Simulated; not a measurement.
# Cd4Ca2O8, PBE: a self-consistent calculation at fixed positions

Program: an electronic-structure code (development build), plane waves with its own PAW datasets. The cell is a known structure type with other elements put in, at an estimated volume. It was generated, and needn't be a real material.

## Input

Lengths are in Å, energies in eV and positions fractional. Keys for the starting density, mixing and convergence are left out.

```yaml
crystal:
  lattice:
    - [3.183769, 0.0, 0.0]
    - [1.591885, -5.276125, 0.0]
    - [0.0, 0.0, -10.032392]
  atoms:
    - { symbol: Cd, position: [0.3652, 0.2696, 0.9275] }
    - { symbol: Cd, position: [0.6348, 0.7304, 0.4275] }
    - { symbol: Cd, position: [0.6348, 0.7304, 0.0725] }
    - { symbol: Cd, position: [0.3652, 0.2696, 0.5725] }
    - { symbol: Ca, position: [0.1076, 0.7848, 0.75] }
    - { symbol: Ca, position: [0.8924, 0.2152, 0.25] }
    - { symbol: O, position: [0.287, 0.426, 0.372] }
    - { symbol: O, position: [0.713, 0.574, 0.872] }
    - { symbol: O, position: [0.713, 0.574, 0.628] }
    - { symbol: O, position: [0.287, 0.426, 0.128] }
    - { symbol: O, position: [0.0, 0.0, 0.0] }
    - { symbol: O, position: [0.0, 0.0, 0.5] }
    - { symbol: O, position: [0.461, 0.078, 0.75] }
    - { symbol: O, position: [0.539, 0.922, 0.25] }
kpoints:
  mp_grid: { grid: [6, 4, 2], shift: [0.5, 0.0, 0.0] }
magnetization:
  spin_polarized: false
scf:
  occupations: { method: fermi_dirac }
  lower_state_search: "off"
hamiltonian:
  pseudopotentials: { kind: paw }
  xc: pbe
basis:
  ecutwfc: 420
```

## Result

- Free energy: -41187.5176 eV per cell, -2941.9655 eV per atom (its zero depends on the PAW datasets)
- Energy extrapolated to zero smearing: -41187.3678 eV per cell
- Valence electrons: 148
- k-points at the start of the run: 24
- Spin: not polarised

Electrons near each atom are the smooth valence density's integral over a sphere (radii in Å: Cd 1.40, Ca 1.40, O 0.95). The spheres may overlap, only waves up to 11 Å⁻¹ are summed, and the values aren't ionic charges.

| Atom | Electrons |
|---|---|
| Cd 1 | 18.95 |
| Cd 2 | 18.95 |
| Cd 3 | 18.95 |
| Cd 4 | 18.95 |
| Ca 5 | 8.86 |
| Ca 6 | 8.86 |
| O 7 | 5.58 |
| O 8 | 5.58 |
| O 9 | 5.58 |
| O 10 | 5.58 |
| O 11 | 5.56 |
| O 12 | 5.56 |
| O 13 | 5.68 |
| O 14 | 5.68 |

Long-wave Fourier components of the smooth valence density, as its integral over the cell times exp(-iG·r), in electrons:

| h k l | d, Å | Re | Im |
|---|---|---|---|
| 0 1 0 | 5.276 | -3.88 | 0.00 |
| 0 0 2 | 5.016 | 25.0 | 0.00 |
| 0 1 1 | 4.670 | 12.3 | 0.00 |
| 0 1 -1 | 4.670 | -12.3 | 0.00 |
| 0 1 2 | 3.635 | -5.65 | 0.00 |
| 0 1 -2 | 3.635 | -5.65 | 0.00 |
| 1 0 0 | 3.048 | -30.8 | 0.00 |
| 1 1 0 | 3.048 | -30.8 | 0.00 |
| 1 0 1 | 2.916 | 14.1 | 0.00 |
| 1 0 -1 | 2.916 | -14.1 | 0.00 |
| 1 1 1 | 2.916 | -14.1 | 0.00 |
| 1 1 -1 | 2.916 | 14.1 | 0.00 |
| 0 1 3 | 2.825 | 51.4 | 0.00 |
| 0 1 -3 | 2.825 | -51.4 | 0.00 |

This state isn't known to be the ground state.
